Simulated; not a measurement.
# Br4Bi2Ag2, a composed functional: a self-consistent calculation at fixed positions

Program: an electronic-structure code (development build), plane waves with its own PAW datasets. The cell is a known structure type with other elements put in, then strained and with its atoms displaced. It was generated, and needn't be a real material.

## Input

Lengths are in Å, energies in eV and positions fractional. Keys for the starting density, mixing and convergence are left out.

```yaml
crystal:
  lattice:
    - [-3.940101, 3.940748, 3.618829]
    - [3.939894, -3.940909, 3.618778]
    - [3.939775, 3.940583, -3.619004]
  atoms:
    - { symbol: Br, position: [0.680552, 0.181126, 0.856894] }
    - { symbol: Br, position: [0.18152, 0.314797, 0.508866] }
    - { symbol: Br, position: [0.316782, 0.819043, 0.138385] }
    - { symbol: Br, position: [0.804291, 0.680547, 0.503307] }
    - { symbol: Bi, position: [0.253109, 0.252457, 0.005662] }
    - { symbol: Bi, position: [0.762499, 0.756353, 0.98955] }
    - { symbol: Ag, position: [0.249456, 0.745663, 0.502102] }
    - { symbol: Ag, position: [0.753745, 0.252788, 0.505785] }
kpoints:
  mp_grid: { grid: [2, 2, 2], shift: [0, 0, 0] }
magnetization:
  spin_polarized: false
scf:
  occupations: { method: fermi_dirac, width: 0.0197 }
hamiltonian:
  pseudopotentials: { kind: paw }
  xc:
    exchange: pbe
    correlation: pbe
    exx: { coeff: 0.438, omega: 0.192 }
basis:
  ecutwfc: 420
```

## Result

The hybrid ran on the mesh above. Its free energy and density were then corrected to a 4×4×3 mesh, by adding the change that a PBE run showed between the two meshes.

- Free energy: -51145.2293 eV per cell, -6393.1537 eV per atom (its zero depends on the PAW datasets)
- Valence electrons: 96
- k-points at the start of the run: 8
- Spin: not polarised

Electrons near each atom are the smooth valence density's integral over a sphere (radii in Å: Br 1.40, Bi 1.40, Ag 1.40). The spheres may overlap, only waves up to 11 Å⁻¹ are summed, and the values aren't ionic charges.

| Atom | Electrons |
|---|---|
| Br 1 | 6.07 |
| Br 2 | 6.08 |
| Br 3 | 6.06 |
| Br 4 | 6.07 |
| Bi 5 | 12.52 |
| Bi 6 | 12.52 |
| Ag 7 | 17.93 |
| Ag 8 | 17.97 |

Long-wave Fourier components of the smooth valence density, as its integral over the cell times exp(-iG·r), in electrons:

| h k l | d, Å | Re | Im |
|---|---|---|---|
| 1 -1 0 | 5.573 | -12.7 | 0.12 |
| 0 0 1 | 5.572 | -13.2 | 1.71 |
| 0 1 -1 | 5.331 | 1.38 | 0.23 |
| 1 0 0 | 5.331 | 0.71 | 0.10 |
| 1 0 -1 | 5.330 | 2.36 | -0.50 |
| 0 1 0 | 5.330 | -0.32 | -0.09 |
| 1 -1 1 | 3.941 | 38.3 | -1.39 |
| 1 -1 -1 | 3.940 | 38.5 | -0.78 |
| 1 1 -1 | 3.619 | -31.3 | 1.83 |
| 1 -2 1 | 3.169 | 8.81 | 0.00 |
| 2 -1 0 | 3.169 | 9.02 | 0.42 |
| 0 1 -2 | 3.169 | -6.50 | -0.14 |
| 1 0 1 | 3.169 | -9.30 | -0.11 |
| 2 -1 -1 | 3.168 | -7.19 | -0.80 |

This state isn't known to be the ground state.
